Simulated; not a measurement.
# Ni2Be2La, a composed functional: a self-consistent calculation at fixed positions

Program: an electronic-structure code (development build), plane waves with its own PAW datasets. The cell is a known structure type with other elements put in, at an estimated volume. It was generated, and needn't be a real material.

## Input

Lengths are in Å, energies in eV and positions fractional. Keys for the starting density, mixing and convergence are left out.

```yaml
crystal:
  lattice:
    - [0.0, 3.752517, 0.0]
    - [3.752517, 0.0, 0.0]
    - [1.876259, 1.876259, -4.470995]
  atoms:
    - { symbol: Ni, position: [0.75, 0.25, 0.5] }
    - { symbol: Ni, position: [0.25, 0.75, 0.5] }
    - { symbol: Be, position: [0.41, 0.41, 0.18] }
    - { symbol: Be, position: [0.59, 0.59, 0.82] }
    - { symbol: La, position: [0.0, 0.0, 0.0] }
kpoints:
  mp_grid: { grid: [5, 5, 4], shift: [0.5, 0.5, 0.5] }
magnetization:
  spin_polarized: false
scf:
  occupations: { method: fermi_dirac, width: 0.0361 }
  lower_state_search: "off"
hamiltonian:
  pseudopotentials: { kind: paw }
  xc: { exchange: b88, correlation: lyp }
basis:
  ecutwfc: 420
```

## Result

- Free energy: -18150.0151 eV per cell, -3630.0030 eV per atom (its zero depends on the PAW datasets)
- Energy extrapolated to zero smearing: -18150.0116 eV per cell
- Valence electrons: 51
- k-points at the start of the run: 30
- Spin: not polarised

Electrons near each atom are the smooth valence density's integral over a sphere (radii in Å: Ni 1.38, Be 1.31, La 1.40). The spheres may overlap, only waves up to 11 Å⁻¹ are summed, and the values aren't ionic charges.

| Atom | Electrons |
|---|---|
| Ni 1 | 17.81 |
| Ni 2 | 17.81 |
| Be 3 | 2.53 |
| Be 4 | 2.53 |
| La 5 | 8.52 |

Long-wave Fourier components of the smooth valence density, as its integral over the cell times exp(-iG·r), in electrons:

| h k l | d, Å | Re | Im |
|---|---|---|---|
| 0 0 1 | 4.471 | -23.6 | 0.00 |
| 0 1 0 | 3.460 | 3.54 | 0.00 |
| 0 1 1 | 3.460 | 3.54 | 0.00 |
| 1 0 0 | 3.460 | 3.54 | 0.00 |
| 1 0 1 | 3.460 | 3.54 | 0.00 |
| 1 1 1 | 2.653 | -21.4 | 0.00 |
| 1 -1 0 | 2.653 | -21.4 | 0.00 |
| 0 1 2 | 2.334 | 2.28 | 0.00 |
| 0 1 -1 | 2.334 | 2.27 | 0.00 |
| 1 0 2 | 2.334 | 2.28 | 0.00 |
| 1 0 -1 | 2.334 | 2.27 | 0.00 |
| 1 1 0 | 2.282 | 25.7 | 0.00 |
| 1 1 2 | 2.282 | 25.6 | 0.00 |
| 1 -1 1 | 2.282 | 25.7 | 0.00 |

This state isn't known to be the ground state.
